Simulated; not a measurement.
# Cl6Ti2Cs2, r2SCAN +U: a self-consistent calculation at fixed positions

Program: an electronic-structure code (development build), plane waves with its own PAW datasets. The cell is a known structure type with other elements put in, at an estimated volume. It was generated, and needn't be a real material.

## Input

Lengths are in Å, energies in eV and positions fractional. Keys for the starting density, mixing and convergence are left out.

```yaml
crystal:
  lattice:
    - [3.70924577, 6.42460216, 0.0]
    - [-3.70924577, 6.42460216, 0.0]
    - [0.0, 0.0, 6.15979058]
  atoms:
    - { symbol: Cl, position: [0.163, 0.163, 0.25] }
    - { symbol: Cl, position: [0.837, 0.326, 0.75] }
    - { symbol: Cl, position: [0.674, 0.163, 0.25] }
    - { symbol: Cl, position: [0.837, 0.837, 0.75] }
    - { symbol: Cl, position: [0.163, 0.674, 0.25] }
    - { symbol: Cl, position: [0.326, 0.837, 0.75] }
    - { symbol: Ti, position: [0.0, 0.0, 0.0] }
    - { symbol: Ti, position: [0.0, 0.0, 0.5] }
    - { symbol: Cs, position: [0.3333, 0.3334, 0.75] }
    - { symbol: Cs, position: [0.6666, 0.6667, 0.25] }
kpoints:
  mp_grid: { grid: [3, 3, 3], shift: [0.0, 0.0, 0.0] }
magnetization:
  spin_polarized: false
scf:
  occupations: { method: fermi_dirac }
  lower_state_search: "off"
hamiltonian:
  pseudopotentials: { kind: paw }
  xc: r2scan
  hubbard:
    projectors: all-electron-ortho-atomic
    sites: [{ species: Ti, l: d, u_eff: 3.66 }]
basis:
  ecutwfc: 500
```

## Result

- Free energy: -22896.0063 eV per cell, -2289.6006 eV per atom (its zero depends on the PAW datasets)
- Energy extrapolated to zero smearing: -22896.0027 eV per cell
- Valence electrons: 84
- k-points at the start of the run: 8
- Spin: not polarised

Electrons near each atom are the smooth valence density's integral over a sphere (radii in Å: Cl 1.28, Ti 1.40, Cs 1.40). The spheres may overlap, only waves up to 11 Å⁻¹ are summed, and the values aren't ionic charges.

| Atom | Electrons |
|---|---|
| Cl 1 | 6.27 |
| Cl 2 | 6.27 |
| Cl 3 | 6.27 |
| Cl 4 | 6.27 |
| Cl 5 | 6.27 |
| Cl 6 | 6.27 |
| Ti 7 | 10.62 |
| Ti 8 | 10.62 |
| Cs 9 | 6.67 |
| Cs 10 | 6.67 |

Eigenvalues of the Hubbard occupation matrices (for one spin):

- Ti 7 3d: 0.04 0.04 0.12 0.12 0.98
- Ti 8 3d: 0.04 0.04 0.12 0.12 0.98

Long-wave Fourier components of the smooth valence density, as its integral over the cell times exp(-iG·r), in electrons:

| h k l | d, Å | Re | Im |
|---|---|---|---|
| 1 1 0 | 6.425 | 21.1 | 0.00 |
| 1 0 0 | 6.425 | 21.1 | 0.00 |
| 0 1 0 | 6.425 | 21.1 | 0.00 |
| 1 1 1 | 4.446 | -0.46 | 0.00 |
| 1 1 -1 | 4.446 | 0.46 | 0.00 |
| 0 1 1 | 4.446 | 0.46 | 0.00 |
| 0 1 -1 | 4.446 | -0.46 | 0.00 |
| 1 0 1 | 4.446 | 0.46 | 0.00 |
| 1 0 -1 | 4.446 | -0.46 | 0.00 |
| 2 1 0 | 3.709 | 16.3 | 0.00 |
| 1 2 0 | 3.709 | 16.3 | 0.00 |
| 1 -1 0 | 3.709 | 16.3 | 0.01 |
| 2 2 0 | 3.212 | 0.54 | 0.00 |
| 2 0 0 | 3.212 | 0.55 | 0.00 |

A later search on this cell and these settings reached a state 39 meV per atom lower, so the state above isn't the ground state.
